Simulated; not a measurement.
# O3PbTi, r2SCAN with spin-orbit coupling: a self-consistent calculation at fixed positions

Program: an electronic-structure code (development build), plane waves with its own PAW datasets. The cell is strained, with displaced atoms. It was generated, and needn't be a real material.

## Input

Lengths are in Å, energies in eV and positions fractional. Keys for the starting density, mixing and convergence are left out.

```yaml
crystal:
  lattice:
    - [3.84905073, -0.00300394, 0.00233444]
    - [-0.00300394, 3.84953207, 0.00242016]
    - [0.00247252, 0.0025633, 4.06804439]
  atoms:
    - { symbol: O, position: [0.51580339, 0.02298255, 0.59884802] }
    - { symbol: O, position: [0.99282993, 0.49816273, 0.63110295] }
    - { symbol: O, position: [0.49459029, 0.48144304, 0.14221178] }
    - { symbol: Pb, position: [0.99107236, 0.99314512, 0.00178287] }
    - { symbol: Ti, position: [0.48435291, 0.48397684, 0.52079262], spin: 1, spin_axis: [0.00061, 0.00063, 1.0] }
kpoints:
  mp_grid: { grid: [5, 5, 5], shift: [0.5, 0.5, 0.5] }
magnetization:
  noncollinear: true
  spin_orbit: true
scf:
  occupations: { method: methfessel_paxton, width: 0.0987 }
hamiltonian:
  pseudopotentials: { kind: paw_fr }
  xc: r2scan
basis:
  ecutwfc: 500
```

## Result

- Free energy: -16100.2206 eV per cell, -3220.0441 eV per atom (its zero depends on the PAW datasets)
- Energy extrapolated to zero smearing: -16100.2206 eV per cell
- Valence electrons: 44
- k-points at the start of the run: 125
- Spin: spinor wavefunctions, with every site's spin moment under 0.01 μB

Electrons near each atom are the smooth valence density's integral over a sphere (radii in Å: O 0.95, Pb 1.40, Ti 1.40). The spheres may overlap, only waves up to 11 Å⁻¹ are summed, and the values aren't ionic charges.

| Atom | Electrons |
|---|---|
| O 1 | 5.79 |
| O 2 | 5.77 |
| O 3 | 5.97 |
| Pb 4 | 11.89 |
| Ti 5 | 13.21 |

Long-wave Fourier components of the smooth valence density, as the integral over the cell of the density times exp(-iG·r), in electrons:

| h k l | d, Å | Re | Im |
|---|---|---|---|
| 0 0 1 | 4.068 | -3.69 | 3.78 |
| 0 1 0 | 3.849 | -4.34 | -1.86 |
| 1 0 0 | 3.849 | -4.29 | 0.24 |
| 0 1 1 | 2.798 | 10.6 | 2.87 |
| 1 0 1 | 2.798 | 11.1 | 3.50 |
| 0 1 -1 | 2.794 | 10.3 | -0.44 |
| 1 0 -1 | 2.794 | 11.9 | -2.56 |
| 1 -1 0 | 2.724 | 9.13 | -0.64 |
| 1 1 0 | 2.720 | 9.05 | 3.43 |
| 1 -1 -1 | 2.263 | 7.33 | 7.00 |
| 1 -1 1 | 2.263 | 7.26 | -6.78 |
| 1 1 1 | 2.263 | 7.18 | -7.64 |
| 1 1 -1 | 2.259 | 7.34 | 5.99 |
| 0 0 2 | 2.034 | 9.16 | -10.6 |

This state isn't known to be the ground state.
